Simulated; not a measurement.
# Si8Na8, r2SCAN: a self-consistent calculation at fixed positions

Program: an electronic-structure code (development build), plane waves with its own PAW datasets. The cell matches entry 8102990 of the Crystallography Open Database, at 1.029 times its volume per atom.

## Input

Lengths are in Å, energies in eV and positions fractional. Keys for the starting density, mixing and convergence are left out.

```yaml
crystal:
  lattice:
    - [0.0, 6.607957, 0.0]
    - [6.135066, -3.303978, 0.0]
    - [-0.703441, 3.303978, -9.839376]
  atoms:
    - { symbol: Si, position: [0.35321, 0.93379, 0.81219] }
    - { symbol: Si, position: [0.23161, 0.56621, 0.68781] }
    - { symbol: Si, position: [0.64679, 0.06621, 0.18781] }
    - { symbol: Si, position: [0.76839, 0.43379, 0.31219] }
    - { symbol: Si, position: [0.13678, 0.83853, 0.64345] }
    - { symbol: Si, position: [0.9417, 0.66147, 0.85655] }
    - { symbol: Si, position: [0.86322, 0.16147, 0.35655] }
    - { symbol: Si, position: [0.0583, 0.33853, 0.14345] }
    - { symbol: Na, position: [0.68847, 0.34197, 0.64117] }
    - { symbol: Na, position: [0.98767, 0.15803, 0.85883] }
    - { symbol: Na, position: [0.31153, 0.65803, 0.35883] }
    - { symbol: Na, position: [0.01233, 0.84197, 0.14117] }
    - { symbol: Na, position: [0.46282, 0.69074, 0.95332] }
    - { symbol: Na, position: [0.7254, 0.80926, 0.54668] }
    - { symbol: Na, position: [0.53718, 0.30926, 0.04668] }
    - { symbol: Na, position: [0.2746, 0.19074, 0.45332] }
kpoints:
  mp_grid: { grid: [3, 3, 2], shift: [0.5, 0.5, 0.0] }
magnetization:
  spin_polarized: false
scf:
  occupations: { method: fermi_dirac }
  lower_state_search: "off"
hamiltonian:
  pseudopotentials: { kind: paw }
  xc: r2scan
basis:
  ecutwfc: 500
```

## Result

- Free energy: -17022.4530 eV per cell, -1063.9033 eV per atom (its zero depends on the PAW datasets)
- Energy extrapolated to zero smearing: -17022.4528 eV per cell
- Valence electrons: 104
- k-points at the start of the run: 10
- Spin: not polarised

Electrons near each atom are the smooth valence density's integral over a sphere (radii in Å: Si 1.40, Na 1.40). The spheres may overlap, only waves up to 11 Å⁻¹ are summed, and the values aren't ionic charges.

| Atom | Electrons |
|---|---|
| Si 1 | 3.31 |
| Si 2 | 3.31 |
| Si 3 | 3.31 |
| Si 4 | 3.31 |
| Si 5 | 3.34 |
| Si 6 | 3.34 |
| Si 7 | 3.34 |
| Si 8 | 3.34 |
| Na 9 | 8.21 |
| Na 10 | 8.21 |
| Na 11 | 8.21 |
| Na 12 | 8.21 |
| Na 13 | 8.24 |
| Na 14 | 8.24 |
| Na 15 | 8.24 |
| Na 16 | 8.24 |

Long-wave Fourier components of the smooth valence density, as its integral over the cell times exp(-iG·r), in electrons:

| h k l | d, Å | Re | Im |
|---|---|---|---|
| 1 0 0 | 5.628 | -1.78 | 0.00 |
| 1 -1 1 | 5.628 | -1.78 | 0.00 |
| 1 0 1 | 5.526 | -3.92 | 0.00 |
| 1 -1 0 | 5.526 | 3.91 | 0.00 |
| 0 1 -1 | 5.371 | -0.26 | 0.00 |
| 0 1 1 | 5.038 | 1.04 | 0.00 |
| 0 0 2 | 4.920 | 9.99 | 0.00 |
| 1 0 -1 | 4.426 | 6.90 | 0.00 |
| 1 -1 2 | 4.426 | -6.89 | 0.00 |
| 1 0 2 | 4.280 | 1.19 | 0.00 |
| 1 -1 -1 | 4.280 | 1.19 | 0.00 |
| 1 1 0 | 3.455 | 17.0 | 0.00 |
| 1 -2 1 | 3.455 | -17.0 | 0.00 |
| 1 1 1 | 3.384 | 25.0 | 0.00 |

This state isn't known to be the ground state.
